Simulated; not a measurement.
# FeO, r2SCAN: a self-consistent calculation at fixed positions

Program: an electronic-structure code (development build), plane waves with its own PAW datasets. The cell is a known structure type with other elements put in, at an estimated volume. It was generated, and needn't be a real material.

## Input

Lengths are in Å, energies in eV and positions fractional. Keys for the starting density, mixing and convergence are left out.

```yaml
crystal:
  lattice:
    - [0.0, 2.39471008, 2.39471008]
    - [2.39471008, 0.0, 2.39471008]
    - [2.39471008, 2.39471008, 0.0]
  atoms:
    - { symbol: Fe, position: [0.0, 0.0, 0.0], spin: 4.0 }
    - { symbol: O, position: [0.25, 0.25, 0.25] }
kpoints:
  mp_grid: { grid: [6, 6, 6], shift: [0.0, 0.0, 0.0] }
magnetization:
  spin_polarized: true
scf:
  occupations: { method: fermi_dirac, width: 0.0532 }
hamiltonian:
  pseudopotentials: { kind: paw }
  xc: r2scan
basis:
  ecutwfc: 500
```

## Result

- Free energy: -5054.0144 eV per cell, -2527.0072 eV per atom (its zero depends on the PAW datasets)
- Energy extrapolated to zero smearing: -5054.0066 eV per cell
- Valence electrons: 22
- k-points at the start of the run: 16
- Spin: collinear
- Total spin moment of the cell: about 4.1 μB

Electrons near each atom are the smooth valence density's integral over a sphere (radii in Å: Fe 1.40, O 0.95). The spheres may overlap, only waves up to 11 Å⁻¹ are summed, and the values aren't ionic charges. The spin moments are the program's own, from other spheres that don't overlap.

| Atom | Electrons | Spin moment, μB |
|---|---|---|
| Fe 1 | 15.26 | 3.53 |
| O 2 | 5.67 | 0.29 |

Long-wave Fourier components of the smooth valence density, as its integral over the cell times exp(-iG·r), in electrons:

| h k l | d, Å | Re | Im |
|---|---|---|---|
| 0 0 1 | 2.765 | 10.8 | -4.25 |
| 0 1 0 | 2.765 | 10.8 | -4.25 |
| 1 0 0 | 2.765 | 10.8 | -4.25 |
| 1 1 1 | 2.765 | 10.8 | 4.25 |
| 0 1 1 | 2.395 | 6.04 | 0.00 |
| 1 0 1 | 2.395 | 6.04 | 0.00 |
| 1 1 0 | 2.395 | 6.04 | 0.00 |
| 0 1 -1 | 1.693 | 9.37 | 0.00 |
| 1 0 -1 | 1.693 | 9.37 | 0.00 |
| 1 1 2 | 1.693 | 9.37 | 0.00 |
| 1 2 1 | 1.693 | 9.37 | 0.00 |
| 1 -1 0 | 1.693 | 9.37 | 0.00 |
| 2 1 1 | 1.693 | 9.37 | 0.00 |
| 0 1 2 | 1.444 | 5.68 | 1.60 |

This state isn't known to be the ground state.
